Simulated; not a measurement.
# NiB3As4, r2SCAN: a self-consistent calculation at fixed positions

Program: an electronic-structure code (development build), plane waves with its own PAW datasets. The cell is a known structure type with other elements put in, then strained and with its atoms displaced. It was generated, and needn't be a real material.

## Input

Lengths are in Å, energies in eV and positions fractional. Keys for the starting density, mixing and convergence are left out.

```yaml
crystal:
  lattice:
    - [0.000933, 4.848587, 0.00757]
    - [4.85668, 0.000933, 0.004874]
    - [2.423918, 2.417168, -4.855478]
  atoms:
    - { symbol: Ni, position: [0.008248, 0.005069, 0.005328] }
    - { symbol: B, position: [0.501901, 0.504802, 0.9951] }
    - { symbol: As, position: [0.645808, 0.164096, 0.200121] }
    - { symbol: As, position: [0.882455, 0.857217, 0.762995] }
    - { symbol: As, position: [0.123564, 0.628606, 0.234451] }
    - { symbol: As, position: [0.353085, 0.363964, 0.763501] }
    - { symbol: B, position: [0.253248, 0.76679, 0.502497] }
    - { symbol: B, position: [0.717551, 0.245435, 0.510606] }
kpoints:
  mp_grid: { grid: [4, 4, 4], shift: [0.5, 0.5, 0.0] }
magnetization:
  spin_polarized: false
scf:
  occupations: { method: gaussian, width: 0.0187 }
  lower_state_search: "off"
hamiltonian:
  pseudopotentials: { kind: paw }
  xc: r2scan
basis:
  ecutwfc: 500
```

## Result

- Free energy: -25770.3522 eV per cell, -3221.2940 eV per atom (its zero depends on the PAW datasets)
- Energy extrapolated to zero smearing: -25770.3518 eV per cell
- Valence electrons: 87
- k-points at the start of the run: 32
- Spin: not polarised

Electrons near each atom are the smooth valence density's integral over a sphere (radii in Å: Ni 1.38, B 1.15, As 1.40). The spheres may overlap, only waves up to 11 Å⁻¹ are summed, and the values aren't ionic charges.

| Atom | Electrons |
|---|---|
| Ni 1 | 19.26 |
| B 2 | 3.11 |
| As 3 | 14.77 |
| As 4 | 14.60 |
| As 5 | 14.63 |
| As 6 | 14.85 |
| B 7 | 2.78 |
| B 8 | 2.72 |

Long-wave Fourier components of the smooth valence density, as its integral over the cell times exp(-iG·r), in electrons:

| h k l | d, Å | Re | Im |
|---|---|---|---|
| 0 0 1 | 4.862 | 21.0 | 0.28 |
| 0 1 0 | 4.348 | 11.3 | -1.75 |
| 1 0 0 | 4.344 | 16.0 | -1.21 |
| 0 1 1 | 4.341 | 12.9 | -1.36 |
| 1 0 1 | 4.334 | 14.7 | 0.68 |
| 1 1 1 | 3.432 | 12.9 | -2.67 |
| 1 -1 0 | 3.431 | 12.9 | -3.23 |
| 1 1 0 | 2.809 | 17.9 | 36.5 |
| 1 -1 -1 | 2.804 | 15.1 | -37.5 |
| 1 -1 1 | 2.802 | 14.1 | 36.7 |
| 1 1 2 | 2.799 | 20.3 | -39.9 |
| 1 0 -1 | 2.698 | 9.36 | 1.29 |
| 0 1 -1 | 2.698 | 13.6 | -3.30 |
| 0 1 2 | 2.693 | 11.1 | -3.31 |

This state isn't known to be the ground state.
